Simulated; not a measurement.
# NiAgF3Zr2Ti2As2, PBE: a self-consistent calculation at fixed positions

Program: an electronic-structure code (development build), plane waves with its own PAW datasets. The cell is a stack of two films. It was generated, and needn't be a real material.

## Input

Lengths are in Å, energies in eV and positions fractional. Keys for the starting density, mixing and convergence are left out.

```yaml
crystal:
  lattice:
    - [3.792806, -0.067994, 0.069822]
    - [0.067994, -3.854066, 0.011155]
    - [0.223205, -0.035659, 12.378558]
  atoms:
    - { symbol: Ni, position: [0.406899, 0.627841, 0.079419] }
    - { symbol: Ag, position: [0.851642, 0.081765, 0.239781] }
    - { symbol: F, position: [0.376435, 0.118503, 0.073074] }
    - { symbol: F, position: [0.845263, 0.584322, 0.072655] }
    - { symbol: F, position: [0.380947, 0.607494, 0.229906] }
    - { symbol: Zr, position: [0.696063, 0.888091, 0.879924] }
    - { symbol: Zr, position: [0.730379, 0.842815, 0.446819] }
    - { symbol: Ti, position: [0.198136, 0.814624, 0.655517] }
    - { symbol: Ti, position: [0.73355, 0.338908, 0.663907] }
    - { symbol: As, position: [0.221952, 0.347535, 0.494283] }
    - { symbol: As, position: [0.189578, 0.364977, 0.820044] }
kpoints:
  mp_grid: { grid: [5, 5, 2], shift: [0.0, 0.0, 0.5] }
magnetization:
  spin_polarized: false
scf:
  occupations: { method: fermi_dirac }
  lower_state_search: "off"
hamiltonian:
  pseudopotentials: { kind: paw }
  xc: pbe
basis:
  ecutwfc: 420
```

## Result

- Free energy: -38935.8133 eV per cell, -3539.6194 eV per atom (its zero depends on the PAW datasets)
- Energy extrapolated to zero smearing: -38935.6691 eV per cell
- Valence electrons: 136
- k-points at the start of the run: 25
- Spin: not polarised

Electrons near each atom are the smooth valence density's integral over a sphere (radii in Å: Ni 1.38, Ag 1.40, F 0.96, Zr 1.40, Ti 1.40, As 1.40). The spheres may overlap, only waves up to 11 Å⁻¹ are summed, and the values aren't ionic charges.

| Atom | Electrons |
|---|---|
| Ni 1 | 18.79 |
| Ag 2 | 17.83 |
| F 3 | 6.71 |
| F 4 | 6.81 |
| F 5 | 6.67 |
| Zr 6 | 9.92 |
| Zr 7 | 10.00 |
| Ti 8 | 11.05 |
| Ti 9 | 11.06 |
| As 10 | 14.33 |
| As 11 | 14.34 |

Long-wave Fourier components of the smooth valence density, as its integral over the cell times exp(-iG·r), in electrons:

| h k l | d, Å | Re | Im |
|---|---|---|---|
| 0 0 1 | 12.372 | 6.62 | -3.56 |
| 0 0 2 | 6.186 | -2.01 | -20.0 |
| 0 0 3 | 4.124 | -16.6 | -9.10 |
| 0 1 0 | 3.852 | -8.75 | -0.12 |
| 1 0 0 | 3.789 | -4.27 | -7.12 |
| 0 1 1 | 3.683 | 1.47 | 3.34 |
| 0 1 -1 | 3.673 | -12.5 | 18.8 |
| 1 0 1 | 3.660 | -3.78 | 4.53 |
| 1 0 -1 | 3.587 | -23.5 | -7.34 |
| 1 0 2 | 3.285 | -19.9 | -0.88 |
| 0 1 2 | 3.277 | -2.87 | 19.7 |
| 0 1 -2 | 3.263 | -18.8 | -1.11 |
| 1 0 -2 | 3.180 | -5.59 | -19.7 |
| 0 0 4 | 3.093 | 3.03 | -7.91 |

This state isn't known to be the ground state.
